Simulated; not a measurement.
# PbAg2Sn2, a composed functional: a self-consistent calculation at fixed positions

Program: an electronic-structure code (development build), plane waves with its own PAW datasets. The cell is a known structure type with other elements put in, then strained and with its atoms displaced. It was generated, and needn't be a real material.

## Input

Lengths are in Å, energies in eV and positions fractional. Keys for the starting density, mixing and convergence are left out.

```yaml
crystal:
  lattice:
    - [-0.056576, 4.821917, -0.08039]
    - [4.79869, -0.056576, 0.103501]
    - [2.248944, 2.477517, -5.591687]
  atoms:
    - { symbol: Pb, position: [0.977631, 0.929866, 0.036495] }
    - { symbol: Ag, position: [0.74895, 0.227674, 0.481726] }
    - { symbol: Ag, position: [0.243609, 0.777471, 0.440314] }
    - { symbol: Sn, position: [0.378646, 0.372328, 0.253903] }
    - { symbol: Sn, position: [0.636345, 0.621975, 0.732789] }
kpoints:
  mp_grid: { grid: [3, 3, 2], shift: [0, 0, 0] }
magnetization:
  spin_polarized: false
scf:
  occupations: { method: fermi_dirac, width: 0.0146 }
hamiltonian:
  pseudopotentials: { kind: paw }
  xc: { exchange: pbesol, correlation: pbesol, exx: { coeff: 0.147 } }
basis:
  ecutwfc: 420
```

## Result

The hybrid ran on the mesh above. Its free energy and density were then corrected to a 4×4×3 mesh, by adding the change that a PBEsol run showed between the two meshes.

- Free energy: -38777.3940 eV per cell, -7755.4788 eV per atom (its zero depends on the PAW datasets)
- Valence electrons: 80
- k-points at the start of the run: 10
- Spin: not polarised

Electrons near each atom are the smooth valence density's integral over a sphere (radii in Å: Pb 1.40, Ag 1.40, Sn 1.40). The spheres may overlap, only waves up to 11 Å⁻¹ are summed, and the values aren't ionic charges.

| Atom | Electrons |
|---|---|
| Pb 1 | 11.83 |
| Ag 2 | 18.12 |
| Ag 3 | 18.17 |
| Sn 4 | 12.35 |
| Sn 5 | 12.22 |

Long-wave Fourier components of the smooth valence density, as its integral over the cell times exp(-iG·r), in electrons:

| h k l | d, Å | Re | Im |
|---|---|---|---|
| 0 0 1 | 5.597 | -22.6 | -10.7 |
| 1 0 1 | 4.480 | -8.68 | -2.04 |
| 0 1 0 | 4.477 | -0.99 | 3.98 |
| 1 0 0 | 4.374 | -4.06 | 2.09 |
| 0 1 1 | 4.340 | -4.76 | 1.10 |
| 1 -1 0 | 3.438 | -1.04 | -4.75 |
| 1 1 1 | 3.361 | -0.85 | -3.74 |
| 0 1 -1 | 3.008 | 11.2 | 6.16 |
| 1 -1 1 | 3.002 | 28.9 | 3.03 |
| 1 0 2 | 2.998 | 25.7 | 1.56 |
| 1 0 -1 | 2.905 | 21.5 | 0.88 |
| 1 1 0 | 2.891 | 29.9 | 4.13 |
| 0 1 2 | 2.885 | 17.2 | -0.03 |
| 1 1 2 | 2.873 | 26.6 | 12.3 |

This state isn't known to be the ground state.
